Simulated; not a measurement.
# U2B2N2, r2SCAN +U: a self-consistent calculation at fixed positions

Program: an electronic-structure code (development build), plane waves with its own PAW datasets. The cell matches entry 1511244 of the Crystallography Open Database, at 1.010 times its volume per atom.

## Input

Lengths are in Å, energies in eV and positions fractional. Keys for the starting density, mixing and convergence are left out.

```yaml
crystal:
  lattice:
    - [3.596497, 0.0, 0.0]
    - [1.798248, -5.932449, 0.0]
    - [0.0, 0.0, -3.335971]
  atoms:
    - { symbol: U, position: [0.1386, 0.7228, 0.75] }
    - { symbol: U, position: [0.8614, 0.2772, 0.25] }
    - { symbol: B, position: [0.4624, 0.0752, 0.75] }
    - { symbol: B, position: [0.5376, 0.9248, 0.25] }
    - { symbol: "N", position: [0.3357, 0.3286, 0.75] }
    - { symbol: "N", position: [0.6643, 0.6714, 0.25] }
kpoints:
  mp_grid: { grid: [5, 3, 5], shift: [0.5, 0.5, 0.5] }
magnetization:
  spin_polarized: false
scf:
  occupations: { method: fermi_dirac }
hamiltonian:
  pseudopotentials: { kind: paw }
  xc: r2scan
  hubbard:
    projectors: all-electron-ortho-atomic
    sites: [{ species: U, l: f, u_eff: 5.88 }]
basis:
  ecutwfc: 500
```

## Result

- Free energy: -29280.1306 eV per cell, -4880.0218 eV per atom (its zero depends on the PAW datasets)
- Energy extrapolated to zero smearing: -29280.1137 eV per cell
- Valence electrons: 44
- k-points at the start of the run: 38 (the crystal's symmetry wasn't imposed)
- Spin: not polarised

Electrons near each atom are the smooth valence density's integral over a sphere (radii in Å: U 1.40, B 1.15, N 1.02). The spheres may overlap, only waves up to 11 Å⁻¹ are summed, and the values aren't ionic charges.

| Atom | Electrons |
|---|---|
| U 1 | 11.01 |
| U 2 | 11.01 |
| B 3 | 3.54 |
| B 4 | 3.54 |
| N 5 | 5.23 |
| N 6 | 5.23 |

Eigenvalues of the Hubbard occupation matrices (for one spin):

- U 1 5f: 0.03 0.04 0.05 0.06 0.06 0.07 0.98
- U 2 5f: 0.03 0.04 0.05 0.06 0.06 0.07 0.98

Long-wave Fourier components of the smooth valence density, as the integral over the cell of the density times exp(-iG·r), in electrons:

| h k l | d, Å | Re | Im |
|---|---|---|---|
| 0 1 0 | 5.932 | -3.48 | 0.00 |
| 1 0 0 | 3.442 | 1.53 | 0.00 |
| 1 1 0 | 3.442 | 1.53 | 0.00 |
| 0 2 0 | 2.966 | -11.9 | 0.00 |
| 0 1 1 | 2.908 | -2.99 | 0.00 |
| 0 1 -1 | 2.908 | 2.99 | 0.00 |
| 1 -1 0 | 2.661 | -3.01 | 0.00 |
| 1 2 0 | 2.661 | -3.01 | 0.00 |
| 1 0 1 | 2.395 | 10.3 | -0.02 |
| 1 0 -1 | 2.395 | -10.3 | -0.02 |
| 1 1 1 | 2.395 | -10.3 | 0.02 |
| 1 1 -1 | 2.395 | 10.3 | 0.02 |
| 0 2 1 | 2.217 | -1.21 | 0.08 |
| 0 2 -1 | 2.217 | 1.21 | 0.08 |

This state isn't known to be the ground state.
